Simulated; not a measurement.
# Ge2Hf2O8, PBE: a self-consistent calculation at fixed positions

Program: an electronic-structure code (development build), plane waves with its own PAW datasets. The cell matches entry 1001684 of the Crystallography Open Database, at 1.007 times its volume per atom.

## Input

Lengths are in Å, energies in eV and positions fractional. Keys for the starting density, mixing and convergence are left out.

```yaml
crystal:
  lattice:
    - [0.0, 4.872952, 0.0]
    - [4.872952, 0.0, 0.0]
    - [2.436476, 2.436476, -5.260322]
  atoms:
    - { symbol: Ge, position: [0.0, 0.0, 0.0] }
    - { symbol: Ge, position: [0.75, 0.25, 0.5] }
    - { symbol: Hf, position: [0.5, 0.5, 0.0] }
    - { symbol: Hf, position: [0.25, 0.75, 0.5] }
    - { symbol: O, position: [0.257, 0.3509, 0.8338] }
    - { symbol: O, position: [0.1009, 0.1592, 0.3338] }
    - { symbol: O, position: [0.9092, 0.8153, 0.8338] }
    - { symbol: O, position: [0.5653, 0.507, 0.3338] }
    - { symbol: O, position: [0.493, 0.8991, 0.6662] }
    - { symbol: O, position: [0.6491, 0.0908, 0.1662] }
    - { symbol: O, position: [0.8408, 0.4347, 0.6662] }
    - { symbol: O, position: [0.1847, 0.743, 0.1662] }
kpoints:
  mp_grid: { grid: [4, 4, 4], shift: [0.0, 0.0, 0.5] }
magnetization:
  spin_polarized: false
scf:
  occupations: { method: fermi_dirac, width: 0.0237 }
  lower_state_search: "off"
hamiltonian:
  pseudopotentials: { kind: paw }
  xc: pbe
basis:
  ecutwfc: 420
```

## Result

- Free energy: -44582.8115 eV per cell, -3715.2343 eV per atom (its zero depends on the PAW datasets)
- Energy extrapolated to zero smearing: -44582.8115 eV per cell
- Valence electrons: 128
- k-points at the start of the run: 12
- Spin: not polarised

Electrons near each atom are the smooth valence density's integral over a sphere (radii in Å: Ge 1.40, Hf 1.40, O 0.95). The spheres may overlap, only waves up to 11 Å⁻¹ are summed, and the values aren't ionic charges.

| Atom | Electrons |
|---|---|
| Ge 1 | 14.65 |
| Ge 2 | 14.65 |
| Hf 3 | 24.16 |
| Hf 4 | 24.16 |
| O 5 | 5.82 |
| O 6 | 5.82 |
| O 7 | 5.82 |
| O 8 | 5.82 |
| O 9 | 5.82 |
| O 10 | 5.82 |
| O 11 | 5.82 |
| O 12 | 5.82 |

Long-wave Fourier components of the smooth valence density, as its integral over the cell times exp(-iG·r), in electrons:

| h k l | d, Å | Re | Im |
|---|---|---|---|
| 0 1 0 | 4.422 | -9.50 | 9.50 |
| 0 1 1 | 4.422 | -9.50 | -9.50 |
| 1 0 0 | 4.422 | -9.50 | -9.50 |
| 1 0 1 | 4.422 | -9.50 | 9.50 |
| 1 1 0 | 2.882 | 51.3 | 0.00 |
| 1 1 2 | 2.882 | 51.3 | 0.00 |
| 1 -1 1 | 2.882 | 51.3 | 0.00 |
| 1 -1 -1 | 2.882 | 51.3 | 0.00 |
| 0 1 2 | 2.846 | -2.51 | 2.51 |
| 0 1 -1 | 2.846 | -2.51 | -2.51 |
| 1 0 2 | 2.846 | -2.51 | -2.51 |
| 1 0 -1 | 2.846 | -2.51 | 2.51 |
| 0 0 2 | 2.630 | 33.0 | 0.00 |
| 0 2 1 | 2.437 | 22.6 | 0.00 |

This state isn't known to be the ground state.
